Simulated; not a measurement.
# FeC2N2S2ScRh3B, r2SCAN: a self-consistent calculation at fixed positions

Program: an electronic-structure code (development build), plane waves with its own PAW datasets. The cell is a stack of two films. It was generated, and needn't be a real material.

## Input

Lengths are in Å, energies in eV and positions fractional. Keys for the starting density, mixing and convergence are left out.

```yaml
crystal:
  lattice:
    - [3.921805, -0.031014, -0.002874]
    - [0.040636, -5.184291, -0.016838]
    - [-0.007066, 0.031591, 9.697927]
  atoms:
    - { symbol: Fe, position: [0.838711, 0.851365, 0.38004] }
    - { symbol: C, position: [0.881886, 0.534026, 0.087814] }
    - { symbol: C, position: [0.386873, 0.95993, 0.073045] }
    - { symbol: "N", position: [0.892647, 0.612751, 0.209189] }
    - { symbol: "N", position: [0.889167, 0.105358, 0.555452] }
    - { symbol: S, position: [0.382574, 0.636469, 0.509593] }
    - { symbol: S, position: [0.386, 0.061224, 0.237058] }
    - { symbol: Sc, position: [0.819319, 0.339001, 0.709616] }
    - { symbol: Rh, position: [0.323349, 0.834855, 0.706041] }
    - { symbol: Rh, position: [0.336595, 0.346046, 0.88611] }
    - { symbol: Rh, position: [0.833483, 0.83661, 0.880107] }
    - { symbol: B, position: [0.311627, 0.839289, 0.895302] }
kpoints:
  mp_grid: { grid: [5, 4, 2], shift: [0.0, 0.0, 0.0] }
magnetization:
  spin_polarized: false
scf:
  occupations: { method: fermi_dirac }
  lower_state_search: "off"
hamiltonian:
  pseudopotentials: { kind: paw }
  xc: r2scan
basis:
  ecutwfc: 500
```

## Result

- Free energy: -29104.7257 eV per cell, -2425.3938 eV per atom (its zero depends on the PAW datasets)
- Energy extrapolated to zero smearing: -29104.5630 eV per cell
- Valence electrons: 111
- k-points at the start of the run: 22
- Spin: not polarised

Electrons near each atom are the smooth valence density's integral over a sphere (radii in Å: Fe 1.40, C 1.06, N 1.02, S 1.32, Sc 1.40, Rh 1.40, B 1.15). The spheres may overlap, only waves up to 11 Å⁻¹ are summed, and the values aren't ionic charges.

| Atom | Electrons |
|---|---|
| Fe 1 | 15.33 |
| C 2 | 4.18 |
| C 3 | 3.62 |
| N 4 | 5.15 |
| N 5 | 4.57 |
| S 6 | 5.38 |
| S 7 | 5.51 |
| Sc 8 | 9.82 |
| Rh 9 | 16.64 |
| Rh 10 | 16.02 |
| Rh 11 | 16.56 |
| B 12 | 3.63 |

Long-wave Fourier components of the smooth valence density, as its integral over the cell times exp(-iG·r), in electrons:

| h k l | d, Å | Re | Im |
|---|---|---|---|
| 0 0 1 | 9.698 | 6.19 | 26.5 |
| 0 1 0 | 5.184 | 12.7 | 21.8 |
| 0 0 2 | 4.849 | -12.2 | 20.9 |
| 0 1 -1 | 4.584 | -11.1 | -4.82 |
| 0 1 1 | 4.559 | -3.66 | -8.76 |
| 1 0 0 | 3.921 | 4.14 | 5.13 |
| 1 0 -1 | 3.637 | -16.4 | -0.62 |
| 1 0 1 | 3.634 | 6.99 | -14.3 |
| 0 1 -2 | 3.553 | 6.79 | -8.69 |
| 0 1 2 | 3.530 | -10.0 | 2.70 |
| 0 0 3 | 3.233 | -1.45 | 1.99 |
| 1 1 0 | 3.151 | -6.82 | 10.7 |
| 1 -1 0 | 3.104 | 10.2 | -2.46 |
| 1 0 -2 | 3.051 | 9.81 | -1.60 |

This state isn't known to be the ground state.
